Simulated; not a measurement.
# SnHoRe, PBE: a self-consistent calculation at fixed positions

Program: an electronic-structure code (development build), plane waves with its own PAW datasets. The cell is a known structure type with other elements put in, then strained and with its atoms displaced. It was generated, and needn't be a real material.

## Input

Lengths are in Å, energies in eV and positions fractional. Keys for the starting density, mixing and convergence are left out.

```yaml
crystal:
  lattice:
    - [0.032689, 3.298651, 3.305417]
    - [3.297529, 0.034686, 3.303419]
    - [3.304521, 3.303646, 0.027694]
  atoms:
    - { symbol: Sn, position: [0.975069, 0.999348, 0.047366] }
    - { symbol: Ho, position: [0.498877, 0.477841, 0.505457] }
    - { symbol: Re, position: [0.218162, 0.232773, 0.296856] }
kpoints:
  mp_grid: { grid: [5, 5, 5], shift: [0.0, 0.0, 0.0] }
magnetization:
  spin_polarized: false
scf:
  occupations: { method: fermi_dirac }
  lower_state_search: "off"
hamiltonian:
  pseudopotentials: { kind: paw }
  xc: pbe
basis:
  ecutwfc: 420
```

## Result

- Free energy: -28208.2154 eV per cell, -9402.7385 eV per atom (its zero depends on the PAW datasets)
- Energy extrapolated to zero smearing: -28207.9019 eV per cell
- Valence electrons: 50
- k-points at the start of the run: 63
- Spin: not polarised

Electrons near each atom are the smooth valence density's integral over a sphere (radii in Å: Sn 1.40, Ho 1.40, Re 1.40). The spheres may overlap, only waves up to 11 Å⁻¹ are summed, and the values aren't ionic charges.

| Atom | Electrons |
|---|---|
| Sn 1 | 12.38 |
| Ho 2 | 19.16 |
| Re 3 | 13.69 |

Long-wave Fourier components of the smooth valence density, as its integral over the cell times exp(-iG·r), in electrons:

| h k l | d, Å | Re | Im |
|---|---|---|---|
| 1 1 1 | 3.831 | -6.02 | 7.19 |
| 0 0 1 | 3.789 | -9.25 | -12.1 |
| 1 0 0 | 3.781 | -3.93 | -8.56 |
| 0 1 0 | 3.778 | -4.60 | -12.2 |
| 1 1 0 | 3.290 | 14.3 | 0.74 |
| 0 1 1 | 3.284 | 13.8 | 0.65 |
| 1 0 1 | 3.284 | 14.0 | -0.77 |
| 1 1 2 | 2.336 | 22.5 | -3.44 |
| 2 1 1 | 2.335 | 23.1 | 2.70 |
| 1 2 1 | 2.334 | 22.8 | 2.64 |
| 1 0 -1 | 2.316 | 21.8 | 5.97 |
| 0 1 -1 | 2.314 | 22.2 | 6.06 |
| 1 -1 0 | 2.308 | 22.8 | 0.04 |
| 2 2 1 | 1.995 | -2.46 | -6.50 |

This state isn't known to be the ground state.
